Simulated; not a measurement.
# SnCs2I5Na, a composed functional: a self-consistent calculation at fixed positions

Program: an electronic-structure code (development build), plane waves with its own PAW datasets. The cell is a crystal's, with a point defect. It was generated, and needn't be a real material.

## Input

Lengths are in Å, energies in eV and positions fractional. Keys for the starting density, mixing and convergence are left out.

```yaml
crystal:
  lattice:
    - [0.022569, 5.83086, 5.679123]
    - [5.427158, -0.104553, 5.806245]
    - [5.269598, 5.800423, 0.053006]
  atoms:
    - { symbol: Sn, position: [0.490562, 0.506754, 0.501616] }
    - { symbol: Cs, position: [0.252339, 0.245691, 0.250585] }
    - { symbol: Cs, position: [0.728006, 0.73867, 0.758124] }
    - { symbol: I, position: [0.72244, 0.257304, 0.2834] }
    - { symbol: I, position: [0.244811, 0.750981, 0.742034] }
    - { symbol: I, position: [0.737892, 0.26867, 0.728439] }
    - { symbol: I, position: [0.257971, 0.266241, 0.741564] }
    - { symbol: I, position: [0.749885, 0.731752, 0.245686] }
    - { symbol: Na, position: [0.985053, 0.992539, 0.017737] }
kpoints:
  mp_grid: { grid: [3, 3, 3], shift: [0.0, 0.0, 0.5] }
magnetization:
  spin_polarized: false
scf:
  occupations: { method: fermi_dirac, width: 0.0376 }
  lower_state_search: "off"
hamiltonian:
  pseudopotentials: { kind: paw }
  xc:
    exchange: { pbe: { weight: 1.0, kappa: 1.148, mu: 0.2239 } }
    correlation: pbesol
basis:
  ecutwfc: 420
```

## Result

- Free energy: -56585.3720 eV per cell, -6287.2636 eV per atom (its zero depends on the PAW datasets)
- Energy extrapolated to zero smearing: -56585.3719 eV per cell
- Valence electrons: 126
- k-points at the start of the run: 14
- Spin: not polarised

Electrons near each atom are the smooth valence density's integral over a sphere (radii in Å: Sn 1.40, Cs 1.40, I 1.40, Na 1.40). The spheres may overlap, only waves up to 11 Å⁻¹ are summed, and the values aren't ionic charges.

| Atom | Electrons |
|---|---|
| Sn 1 | 12.59 |
| Cs 2 | 6.70 |
| Cs 3 | 6.69 |
| I 4 | 15.33 |
| I 5 | 15.29 |
| I 6 | 15.20 |
| I 7 | 15.23 |
| I 8 | 15.23 |
| Na 9 | 8.40 |

Long-wave Fourier components of the smooth valence density, as its integral over the cell times exp(-iG·r), in electrons:

| h k l | d, Å | Re | Im |
|---|---|---|---|
| 0 1 0 | 6.650 | -9.92 | -14.2 |
| 1 1 1 | 6.490 | -10.3 | 15.2 |
| 1 0 0 | 6.449 | -8.96 | 14.8 |
| 0 0 1 | 6.396 | -9.90 | 14.4 |
| 1 0 1 | 5.866 | 51.4 | -1.87 |
| 1 1 0 | 5.713 | 21.6 | 2.07 |
| 0 1 1 | 5.334 | 21.5 | 3.15 |
| 0 1 -1 | 4.118 | 14.7 | 6.86 |
| 2 1 1 | 4.068 | 14.3 | 3.47 |
| 1 -1 0 | 3.994 | 14.4 | -4.79 |
| 1 2 1 | 3.963 | -10.3 | 1.18 |
| 1 1 2 | 3.900 | 14.5 | 0.67 |
| 1 0 -1 | 3.837 | -10.1 | -0.53 |
| 1 -1 1 | 3.544 | 0.14 | -12.5 |

This state isn't known to be the ground state.
